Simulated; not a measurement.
# Cu2Bi4Br8, r2SCAN: a self-consistent calculation at fixed positions

Program: an electronic-structure code (development build), plane waves with its own PAW datasets. The cell is a known structure type with other elements put in, then strained and with its atoms displaced. It was generated, and needn't be a real material.

## Input

Lengths are in Å, energies in eV and positions fractional. Keys for the starting density, mixing and convergence are left out.

```yaml
crystal:
  lattice:
    - [0.081436, 0.075936, 7.18634]
    - [5.373189, -5.33302, 3.597183]
    - [5.263994, 5.305261, -3.478328]
  atoms:
    - { symbol: Cu, position: [0.156389, 0.000724, 0.001808] }
    - { symbol: Cu, position: [0.709673, 0.986942, 0.003384] }
    - { symbol: Bi, position: [0.321413, 0.817662, 0.496928] }
    - { symbol: Bi, position: [0.173232, 0.496506, 0.836044] }
    - { symbol: Bi, position: [0.641446, 0.17792, 0.496255] }
    - { symbol: Bi, position: [0.813406, 0.515049, 0.144085] }
    - { symbol: Br, position: [0.856574, 0.907007, 0.300818] }
    - { symbol: Br, position: [0.752234, 0.666288, 0.920611] }
    - { symbol: Br, position: [0.440994, 0.095155, 0.665431] }
    - { symbol: Br, position: [0.567641, 0.321761, 0.111761] }
    - { symbol: Br, position: [0.261853, 0.088152, 0.283614] }
    - { symbol: Br, position: [0.352821, 0.694289, 0.105992] }
    - { symbol: Br, position: [0.069062, 0.893545, 0.700811] }
    - { symbol: Br, position: [0.937152, 0.313043, 0.896573] }
kpoints:
  mp_grid: { grid: [3, 3, 3], shift: [0.5, 0.0, 0.5] }
magnetization:
  spin_polarized: false
scf:
  occupations: { method: cold, width: 0.1198 }
  lower_state_search: "off"
hamiltonian:
  pseudopotentials: { kind: paw }
  xc: r2scan
basis:
  ecutwfc: 500
```

## Result

- Free energy: -85243.5338 eV per cell, -6088.8238 eV per atom (its zero depends on the PAW datasets)
- Energy extrapolated to zero smearing: -85243.5350 eV per cell
- Valence electrons: 154
- k-points at the start of the run: 14
- Spin: not polarised

Electrons near each atom are the smooth valence density's integral over a sphere (radii in Å: Cu 1.40, Bi 1.40, Br 1.40). The spheres may overlap, only waves up to 11 Å⁻¹ are summed, and the values aren't ionic charges.

| Atom | Electrons |
|---|---|
| Cu 1 | 18.69 |
| Cu 2 | 18.33 |
| Bi 3 | 12.71 |
| Bi 4 | 12.73 |
| Bi 5 | 12.70 |
| Bi 6 | 13.07 |
| Br 7 | 6.22 |
| Br 8 | 6.53 |
| Br 9 | 6.17 |
| Br 10 | 6.19 |
| Br 11 | 6.27 |
| Br 12 | 6.23 |
| Br 13 | 6.19 |
| Br 14 | 6.27 |

Long-wave Fourier components of the smooth valence density, as its integral over the cell times exp(-iG·r), in electrons:

| h k l | d, Å | Re | Im |
|---|---|---|---|
| 0 1 0 | 7.568 | 30.8 | 2.86 |
| 0 0 1 | 7.526 | 36.1 | -2.01 |
| 1 0 0 | 6.025 | 2.37 | 1.18 |
| 1 1 0 | 6.016 | 7.28 | 0.92 |
| 1 1 -1 | 5.909 | 1.97 | -2.24 |
| 1 0 -1 | 5.891 | 6.15 | 4.29 |
| 0 1 -1 | 5.356 | -3.03 | 4.81 |
| 0 1 1 | 5.317 | -0.34 | -0.19 |
| 1 0 1 | 4.029 | 32.0 | 15.1 |
| 1 1 1 | 4.019 | -19.8 | -10.5 |
| 1 -1 0 | 4.004 | -17.0 | -9.64 |
| 1 2 0 | 3.996 | 26.9 | 11.8 |
| 1 2 -1 | 3.972 | -18.8 | -8.86 |
| 1 -1 -1 | 3.956 | 31.9 | 12.2 |

This state isn't known to be the ground state.
